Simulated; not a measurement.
# Cl4Rb2Mn, r2SCAN: a self-consistent calculation at fixed positions

Program: an electronic-structure code (development build), plane waves with its own PAW datasets. The cell matches entry 2106322 of the Crystallography Open Database, at 0.987 times its volume per atom.

## Input

Lengths are in Å, energies in eV and positions fractional. Keys for the starting density, mixing and convergence are left out.

```yaml
crystal:
  lattice:
    - [-2.51401534, 2.51401534, 8.03489258]
    - [2.51401534, -2.51401534, 8.03489258]
    - [2.51401534, 2.51401534, -8.03489258]
  atoms:
    - { symbol: Cl, position: [0.1546, 0.1546, 0.0] }
    - { symbol: Cl, position: [0.8454, 0.8454, 0.0] }
    - { symbol: Rb, position: [0.3551, 0.3551, 0.0] }
    - { symbol: Rb, position: [0.6449, 0.6449, 0.0] }
    - { symbol: Cl, position: [0.5, 0.0, 0.5] }
    - { symbol: Cl, position: [0.0, 0.5, 0.5] }
    - { symbol: Mn, position: [0.0, 0.0, 0.0] }
kpoints:
  mp_grid: { grid: [4, 4, 5], shift: [0.0, 0.0, 0.5] }
magnetization:
  spin_polarized: false
scf:
  occupations: { method: cold, width: 0.0211 }
  lower_state_search: "off"
hamiltonian:
  pseudopotentials: { kind: paw }
  xc: r2scan
basis:
  ecutwfc: 500
```

## Result

- Free energy: -14804.2572 eV per cell, -2114.8939 eV per atom (its zero depends on the PAW datasets)
- Energy extrapolated to zero smearing: -14804.2570 eV per cell
- Valence electrons: 61
- k-points at the start of the run: 27
- Spin: not polarised

Electrons near each atom are the smooth valence density's integral over a sphere (radii in Å: Cl 1.28, Rb 1.40, Mn 1.40). The spheres may overlap, only waves up to 11 Å⁻¹ are summed, and the values aren't ionic charges.

| Atom | Electrons |
|---|---|
| Cl 1 | 6.23 |
| Cl 2 | 6.23 |
| Rb 3 | 7.45 |
| Rb 4 | 7.45 |
| Cl 5 | 6.25 |
| Cl 6 | 6.25 |
| Mn 7 | 14.04 |

Long-wave Fourier components of the smooth valence density, as its integral over the cell times exp(-iG·r), in electrons:

| h k l | d, Å | Re | Im |
|---|---|---|---|
| 1 1 -1 | 8.035 | 18.3 | 0.00 |
| 0 1 0 | 4.799 | 11.0 | 0.00 |
| 0 1 -1 | 4.799 | 11.0 | 0.00 |
| 1 0 0 | 4.799 | 11.0 | 0.00 |
| 1 0 -1 | 4.799 | 11.0 | 0.00 |
| 2 2 -2 | 4.017 | 4.41 | 0.00 |
| 2 1 -2 | 3.666 | 12.1 | 0.00 |
| 1 2 -2 | 3.666 | 12.1 | 0.00 |
| 1 2 -1 | 3.666 | 12.1 | 0.00 |
| 2 1 -1 | 3.666 | 12.1 | 0.00 |
| 0 0 1 | 3.555 | 21.4 | 0.00 |
| 1 -1 0 | 3.555 | 21.4 | 0.00 |
| 2 0 -1 | 3.251 | -2.22 | 0.00 |
| 0 2 -1 | 3.251 | -2.22 | 0.00 |

This state isn't known to be the ground state.
